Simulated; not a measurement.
# Na3SO4F, r2SCAN: a self-consistent calculation at fixed positions

Program: an electronic-structure code (development build), plane waves with its own PAW datasets. The cell is a known structure type with other elements put in, at an estimated volume, with no exact symmetry. It was generated, and needn't be a real material.

## Input

Lengths are in Å, energies in eV and positions fractional. Keys for the starting density, mixing and convergence are left out.

```yaml
crystal:
  lattice:
    - [4.93948403, 0.12554054, -0.04042637]
    - [-0.02967779, 4.80011753, 0.10977576]
    - [-0.19961136, -0.05129266, 4.64315228]
  atoms:
    - { symbol: Na, position: [0.533677, 0.498265, 0.992966] }
    - { symbol: Na, position: [0.997771, 0.50552, 0.476183] }
    - { symbol: Na, position: [0.474117, 0.017193, 0.498078] }
    - { symbol: S, position: [0.493434, 0.500619, 0.527694] }
    - { symbol: O, position: [0.325291, 0.328085, 0.313359] }
    - { symbol: O, position: [0.666576, 0.667235, 0.332505] }
    - { symbol: O, position: [0.330102, 0.699871, 0.663934] }
    - { symbol: O, position: [0.656401, 0.323723, 0.668114] }
    - { symbol: F, position: [0.987702, 0.00779, 0.998615] }
kpoints:
  mp_grid: { grid: [4, 4, 4], shift: [0.0, 0.5, 0.0] }
magnetization:
  spin_polarized: false
scf:
  occupations: { method: gaussian, width: 0.0899 }
  lower_state_search: "off"
hamiltonian:
  pseudopotentials: { kind: paw }
  xc: r2scan
basis:
  ecutwfc: 500
```

## Result

- Free energy: -8451.6462 eV per cell, -939.0718 eV per atom (its zero depends on the PAW datasets)
- Energy extrapolated to zero smearing: -8451.6462 eV per cell
- Valence electrons: 64
- k-points at the start of the run: 32
- Spin: not polarised

Electrons near each atom are the smooth valence density's integral over a sphere (radii in Å: Na 1.40, S 1.32, O 0.95, F 0.96). The spheres may overlap, only waves up to 11 Å⁻¹ are summed, and the values aren't ionic charges.

| Atom | Electrons |
|---|---|
| Na 1 | 9.81 |
| Na 2 | 9.26 |
| Na 3 | 9.87 |
| S 4 | 11.49 |
| O 5 | 6.04 |
| O 6 | 6.08 |
| O 7 | 6.15 |
| O 8 | 6.36 |
| F 9 | 6.66 |

Long-wave Fourier components of the smooth valence density, as the integral over the cell of the density times exp(-iG·r), in electrons:

| h k l | d, Å | Re | Im |
|---|---|---|---|
| 1 0 0 | 4.934 | -15.7 | 0.45 |
| 0 1 0 | 4.800 | -14.4 | -0.68 |
| 0 0 1 | 4.641 | -14.9 | -0.70 |
| 1 1 0 | 3.475 | 6.12 | -1.87 |
| 1 0 -1 | 3.471 | 6.89 | 4.74 |
| 1 -1 0 | 3.407 | 5.93 | -3.42 |
| 0 1 1 | 3.359 | 5.15 | 0.78 |
| 0 1 -1 | 3.315 | 5.92 | -1.82 |
| 1 0 1 | 3.297 | 6.05 | 1.01 |
| 1 1 -1 | 2.818 | 20.2 | -13.8 |
| 1 -1 -1 | 2.807 | 20.4 | 12.0 |
| 1 1 1 | 2.746 | 20.6 | 12.8 |
| 1 -1 1 | 2.689 | 21.3 | -8.80 |
| 2 0 0 | 2.467 | 16.1 | -0.10 |

This state isn't known to be the ground state.
